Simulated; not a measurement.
# AuAgCs2Cl6, PBE0: a self-consistent calculation at fixed positions

Program: an electronic-structure code (development build), plane waves with its own PAW datasets. The cell is strained, with displaced atoms. It was generated, and needn't be a real material.

## Input

Lengths are in Å, energies in eV and positions fractional. Keys for the starting density, mixing and convergence are left out.

```yaml
crystal:
  lattice:
    - [0.003124, 7.320315, -0.010661]
    - [7.328012, 0.003124, -0.008932]
    - [3.67223, 3.669672, -5.470656]
  atoms:
    - { symbol: Au, position: [0.009164, 0.005185, 0.99564] }
    - { symbol: Ag, position: [0.49446, 0.503443, 0.003302] }
    - { symbol: Cs, position: [0.745273, 0.245488, 0.501826] }
    - { symbol: Cs, position: [0.240824, 0.74674, 0.50647] }
    - { symbol: Cl, position: [0.289221, 0.286827, 0.429898] }
    - { symbol: Cl, position: [0.719239, 0.711315, 0.56195] }
    - { symbol: Cl, position: [0.211135, 0.220074, 0.002862] }
    - { symbol: Cl, position: [0.218886, 0.776271, 0.011068] }
    - { symbol: Cl, position: [0.781187, 0.778963, 0.995799] }
    - { symbol: Cl, position: [0.786499, 0.219598, 0.993834] }
kpoints:
  mp_grid: { grid: [2, 2, 2], shift: [0, 0, 0] }
magnetization:
  spin_polarized: false
scf:
  occupations: { method: fermi_dirac, width: 0.0262 }
hamiltonian:
  pseudopotentials: { kind: paw }
  xc: pbe0
basis:
  ecutwfc: 420
```

## Result

The hybrid ran on the mesh above. Its free energy and density were then corrected to a 3×3×4 mesh, by adding the change that a PBE run showed between the two meshes.

- Free energy: -38585.2351 eV per cell, -3858.5235 eV per atom (its zero depends on the PAW datasets)
- Valence electrons: 98
- k-points at the start of the run: 8
- Spin: not polarised

Electrons near each atom are the smooth valence density's integral over a sphere (radii in Å: Au 1.40, Ag 1.40, Cs 1.40, Cl 1.28). The spheres may overlap, only waves up to 11 Å⁻¹ are summed, and the values aren't ionic charges.

| Atom | Electrons |
|---|---|
| Au 1 | 18.11 |
| Ag 2 | 18.04 |
| Cs 3 | 6.68 |
| Cs 4 | 6.68 |
| Cl 5 | 6.27 |
| Cl 6 | 6.25 |
| Cl 7 | 6.34 |
| Cl 8 | 6.29 |
| Cl 9 | 6.24 |
| Cl 10 | 6.29 |

Long-wave Fourier components of the smooth valence density, as the integral over the cell of the density times exp(-iG·r), in electrons:

| h k l | d, Å | Re | Im |
|---|---|---|---|
| 0 1 1 | 6.092 | 1.92 | 0.58 |
| 1 0 1 | 6.089 | 1.48 | -0.71 |
| 0 1 0 | 6.078 | 1.11 | -0.12 |
| 1 0 0 | 6.073 | 2.24 | -1.40 |
| 0 0 1 | 5.461 | 32.4 | 0.02 |
| 1 1 1 | 5.181 | 32.2 | -2.10 |
| 1 -1 0 | 5.177 | 32.3 | 0.47 |
| 1 1 2 | 3.766 | 28.6 | -1.64 |
| 1 -1 1 | 3.758 | 28.7 | 1.16 |
| 1 -1 -1 | 3.756 | 28.9 | 1.55 |
| 1 1 0 | 3.752 | 29.0 | -0.54 |
| 0 2 1 | 3.664 | 28.5 | -1.07 |
| 2 0 1 | 3.660 | 28.5 | -0.22 |
| 0 1 2 | 3.264 | 7.02 | 1.35 |

This state isn't known to be the ground state.
